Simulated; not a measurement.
# TiSbNi, PBE: a self-consistent calculation at fixed positions

Program: an electronic-structure code (development build), plane waves with its own PAW datasets. The cell is strained, with displaced atoms. It was generated, and needn't be a real material.

## Input

Lengths are in Å, energies in eV and positions fractional. Keys for the starting density, mixing and convergence are left out.

```yaml
crystal:
  lattice:
    - [0.011922, 2.948117, 2.967516]
    - [2.905011, 0.106431, 2.873007]
    - [2.92438, 2.872978, 0.087062]
  atoms:
    - { symbol: Ti, position: [0.250244, 0.246493, 0.253564] }
    - { symbol: Sb, position: [0.558136, 0.464491, 0.502718] }
    - { symbol: Ni, position: [0.925137, 0.986535, 0.052695] }
kpoints:
  mp_grid: { grid: [5, 6, 6], shift: [0.5, 0.5, 0.0] }
magnetization:
  spin_polarized: false
scf:
  occupations: { method: fermi_dirac }
  lower_state_search: "off"
hamiltonian:
  pseudopotentials: { kind: paw }
  xc: pbe
basis:
  ecutwfc: 420
```

## Result

- Free energy: -14822.7334 eV per cell, -4940.9111 eV per atom (its zero depends on the PAW datasets)
- Energy extrapolated to zero smearing: -14822.7084 eV per cell
- Valence electrons: 45
- k-points at the start of the run: 90
- Spin: not polarised

Electrons near each atom are the smooth valence density's integral over a sphere (radii in Å: Ti 1.40, Sb 1.40, Ni 1.38). The spheres may overlap, only waves up to 11 Å⁻¹ are summed, and the values aren't ionic charges.

| Atom | Electrons |
|---|---|
| Ti 1 | 11.67 |
| Sb 2 | 13.71 |
| Ni 3 | 17.93 |

Long-wave Fourier components of the smooth valence density, as its integral over the cell times exp(-iG·r), in electrons:

| h k l | d, Å | Re | Im |
|---|---|---|---|
| 1 1 1 | 3.405 | 4.35 | 12.8 |
| 1 0 0 | 3.387 | 3.70 | 2.01 |
| 0 0 1 | 3.269 | 3.71 | -12.3 |
| 0 1 0 | 3.240 | 5.00 | -8.66 |
| 0 1 1 | 2.909 | 14.3 | -1.51 |
| 1 1 0 | 2.872 | 12.7 | 5.69 |
| 1 0 1 | 2.853 | 14.0 | -1.17 |
| 2 1 1 | 2.091 | 18.7 | 3.85 |
| 1 1 2 | 2.048 | 21.6 | -2.32 |
| 1 0 -1 | 2.047 | 18.0 | 5.73 |
| 1 2 1 | 2.041 | 21.2 | 3.73 |
| 1 -1 0 | 2.026 | 19.6 | 0.58 |
| 0 1 -1 | 1.963 | 19.7 | 5.74 |
| 2 2 1 | 1.764 | 1.93 | 4.02 |

This state isn't known to be the ground state.
